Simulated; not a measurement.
# SnLuRu, a composed functional: a self-consistent calculation at fixed positions

Program: an electronic-structure code (development build), plane waves with its own PAW datasets. The cell is a known structure type with other elements put in, then strained and with its atoms displaced. It was generated, and needn't be a real material.

## Input

Lengths are in Å, energies in eV and positions fractional. Keys for the starting density, mixing and convergence are left out.

```yaml
crystal:
  lattice:
    - [0.038974, 3.104519, 3.131694]
    - [3.185255, -0.069456, 3.240124]
    - [3.177167, 3.204861, -0.061368]
  atoms:
    - { symbol: Sn, position: [0.531263, 0.458192, 0.517559] }
    - { symbol: Lu, position: [0.261812, 0.260997, 0.245394] }
    - { symbol: Ru, position: [0.969487, 0.97842, 0.011904] }
kpoints:
  mp_grid: { grid: [3, 3, 3], shift: [0, 0, 0] }
magnetization:
  spin_polarized: false
scf:
  occupations: { method: fermi_dirac }
hamiltonian:
  pseudopotentials: { kind: paw }
  xc: { preset: r2scan0, exx: 0.168 }
basis:
  ecutwfc: 500
```

## Result

The hybrid ran on the mesh above. Its free energy and density were then corrected to a 5×5×5 mesh, by adding the change that an r2SCAN run showed between the two meshes.

- Free energy: -26666.8409 eV per cell, -8888.9470 eV per atom (its zero depends on the PAW datasets)
- Valence electrons: 55
- k-points at the start of the run: 14
- Spin: not polarised

Electrons near each atom are the smooth valence density's integral over a sphere (radii in Å: Sn 1.40, Lu 1.40, Ru 1.40). The spheres may overlap, only waves up to 11 Å⁻¹ are summed, and the values aren't ionic charges.

| Atom | Electrons |
|---|---|
| Sn 1 | 12.52 |
| Lu 2 | 23.35 |
| Ru 3 | 15.14 |

Long-wave Fourier components of the smooth valence density, as its integral over the cell times exp(-iG·r), in electrons:

| h k l | d, Å | Re | Im |
|---|---|---|---|
| 0 1 0 | 3.752 | 0.74 | -20.2 |
| 0 0 1 | 3.740 | 2.45 | -19.0 |
| 1 1 1 | 3.647 | 3.64 | 22.1 |
| 1 0 0 | 3.587 | 0.38 | -14.8 |
| 1 1 0 | 3.213 | 0.60 | 6.48 |
| 1 0 1 | 3.186 | 0.51 | -0.56 |
| 0 1 1 | 3.161 | 0.80 | 2.61 |
| 0 1 -1 | 2.325 | 27.4 | 2.40 |
| 1 2 1 | 2.271 | 26.5 | 1.42 |
| 1 1 2 | 2.256 | 27.0 | -0.88 |
| 1 0 -1 | 2.236 | 26.5 | -0.12 |
| 1 -1 0 | 2.233 | 26.1 | -2.30 |
| 2 1 1 | 2.204 | 25.3 | -1.06 |
| 1 2 0 | 1.968 | 2.87 | 12.9 |

This state isn't known to be the ground state.
